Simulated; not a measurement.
# Na2Se4Sb2, a composed functional: a self-consistent calculation at fixed positions

Program: an electronic-structure code (development build), plane waves with its own PAW datasets. The cell is a known structure type with other elements put in, at an estimated volume. It was generated, and needn't be a real material.

## Input

Lengths are in Å, energies in eV and positions fractional. Keys for the starting density, mixing and convergence are left out.

```yaml
crystal:
  lattice:
    - [6.110552, 0.0, 0.0]
    - [-0.007465, 6.107407, 0.0]
    - [-2.852164, -2.857941, 5.918124]
  atoms:
    - { symbol: Na, position: [0.3684, 0.6338, 0.7495] }
    - { symbol: Na, position: [0.6316, 0.3662, 0.2505] }
    - { symbol: Se, position: [0.3091, 0.1319, 0.7399] }
    - { symbol: Se, position: [0.6909, 0.8681, 0.2601] }
    - { symbol: Sb, position: [0.10271, 0.89721, 0.25] }
    - { symbol: Sb, position: [0.89729, 0.10279, 0.75] }
    - { symbol: Se, position: [0.1319, 0.3093, 0.2406] }
    - { symbol: Se, position: [0.8681, 0.6907, 0.7594] }
kpoints:
  mp_grid: { grid: [3, 4, 3], shift: [0.5, 0.5, 0.0] }
magnetization:
  spin_polarized: false
scf:
  occupations: { method: gaussian, width: 0.1289 }
  lower_state_search: "off"
hamiltonian:
  pseudopotentials: { kind: paw }
  xc: { exchange: pbe, correlation: lyp }
basis:
  ecutwfc: 420
```

## Result

- Free energy: -37817.1186 eV per cell, -4727.1398 eV per atom (its zero depends on the PAW datasets)
- Energy extrapolated to zero smearing: -37817.1186 eV per cell
- Valence electrons: 112
- k-points at the start of the run: 18
- Spin: not polarised

Electrons near each atom are the smooth valence density's integral over a sphere (radii in Å: Na 1.40, Se 1.40, Sb 1.40). The spheres may overlap, only waves up to 11 Å⁻¹ are summed, and the values aren't ionic charges.

| Atom | Electrons |
|---|---|
| Na 1 | 8.25 |
| Na 2 | 8.25 |
| Se 3 | 15.05 |
| Se 4 | 15.05 |
| Sb 5 | 13.01 |
| Sb 6 | 13.01 |
| Se 7 | 15.04 |
| Se 8 | 15.04 |

Long-wave Fourier components of the smooth valence density, as the integral over the cell of the density times exp(-iG·r), in electrons:

| h k l | d, Å | Re | Im |
|---|---|---|---|
| 0 0 1 | 5.918 | -0.18 | 0.00 |
| 1 0 0 | 5.503 | 17.8 | 0.00 |
| 0 1 0 | 5.500 | 17.9 | 0.00 |
| 1 0 -1 | 5.354 | -0.62 | 0.00 |
| 0 1 -1 | 5.354 | 0.78 | 0.00 |
| 1 -1 0 | 4.322 | 27.8 | 0.00 |
| 1 1 -1 | 4.312 | -0.20 | 0.00 |
| 1 1 0 | 3.566 | -10.9 | 0.00 |
| 1 -1 1 | 3.491 | 9.78 | 0.00 |
| 1 -1 -1 | 3.490 | -9.87 | 0.00 |
| 1 1 -2 | 3.409 | 12.4 | 0.00 |
| 1 0 1 | 3.366 | 4.69 | 0.00 |
| 0 1 1 | 3.365 | -4.78 | 0.00 |
| 0 1 -2 | 3.265 | -8.36 | 0.00 |

This state isn't known to be the ground state.
